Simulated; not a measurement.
# I2C6N2H4, PBE: a self-consistent calculation at fixed positions

Program: an electronic-structure code (development build), plane waves with its own PAW datasets. The cell is a slab in vacuum. It was generated, and needn't be a real material.

## Input

Lengths are in Å, energies in eV and positions fractional. Keys for the starting density, mixing and convergence are left out.

```yaml
crystal:
  lattice:
    - [7.580365, 0.0, 0.0]
    - [-3.361322, 7.279092, 0.0]
    - [0.0, 0.0, 16.283383]
  atoms:
    - { symbol: I, position: [0.286994, 0.680455, 0.015553] }
    - { symbol: I, position: [0.673051, 0.270218, 0.103152] }
    - { symbol: C, position: [0.442703, 0.531739, 0.048759] }
    - { symbol: C, position: [0.520718, 0.418477, 0.077631] }
    - { symbol: "N", position: [0.995348, 0.77684, 0.216149] }
    - { symbol: "N", position: [0.868602, 0.037161, 0.15463] }
    - { symbol: C, position: [0.811443, 0.74808, 0.217908] }
    - { symbol: C, position: [0.056331, 0.074903, 0.161125] }
    - { symbol: H, position: [0.706416, 0.619189, 0.232619] }
    - { symbol: H, position: [0.161324, 0.207068, 0.138029] }
    - { symbol: C, position: [0.741596, 0.871409, 0.185565] }
    - { symbol: C, position: [0.120068, 0.944047, 0.189436] }
    - { symbol: H, position: [0.585985, 0.833655, 0.183257] }
    - { symbol: H, position: [0.264259, 0.975073, 0.188779] }
kpoints:
  mp_grid: { grid: [3, 3, 1], shift: [0.0, 0.0, 0.0] }
magnetization:
  spin_polarized: false
scf:
  occupations: { method: fermi_dirac }
  lower_state_search: "off"
hamiltonian:
  pseudopotentials: { kind: paw }
  xc: pbe
basis:
  ecutwfc: 420
```

## Result

- Free energy: -17357.5137 eV per cell, -1239.8224 eV per atom (its zero depends on the PAW datasets)
- Energy extrapolated to zero smearing: -17357.5137 eV per cell
- Valence electrons: 72
- k-points at the start of the run: 5
- Spin: not polarised

Electrons near each atom are the smooth valence density's integral over a sphere (radii in Å: I 1.40, C 1.06, N 1.02, H 0.66). The spheres may overlap, only waves up to 11 Å⁻¹ are summed, and the values aren't ionic charges.

| Atom | Electrons |
|---|---|
| I 1 | 15.08 |
| I 2 | 15.12 |
| C 3 | 3.95 |
| C 4 | 4.01 |
| N 5 | 5.48 |
| N 6 | 5.42 |
| C 7 | 4.95 |
| C 8 | 4.85 |
| H 9 | 0.95 |
| H 10 | 0.87 |
| C 11 | 4.74 |
| C 12 | 4.88 |
| H 13 | 0.87 |
| H 14 | 0.98 |

Long-wave Fourier components of the smooth valence density, as the integral over the cell of the density times exp(-iG·r), in electrons:

| h k l | d, Å | Re | Im |
|---|---|---|---|
| 0 0 1 | 16.283 | 48.2 | -41.5 |
| 0 0 2 | 8.142 | 6.07 | -42.0 |
| 0 1 0 | 7.279 | 0.01 | 7.59 |
| 1 0 0 | 6.882 | -3.15 | 4.32 |
| 0 1 1 | 6.645 | -5.12 | -6.55 |
| 0 1 -1 | 6.645 | -8.54 | 11.1 |
| 1 -1 0 | 6.558 | -2.86 | -1.76 |
| 1 0 1 | 6.339 | 2.55 | -8.34 |
| 1 0 -1 | 6.339 | -21.9 | 2.94 |
| 1 -1 1 | 6.083 | -17.2 | -3.70 |
| 1 -1 -1 | 6.083 | -2.17 | 10.8 |
| 0 0 3 | 5.428 | -10.1 | -14.8 |
| 0 1 2 | 5.426 | -27.0 | -5.78 |
| 0 1 -2 | 5.426 | -9.61 | 3.29 |

This state isn't known to be the ground state.
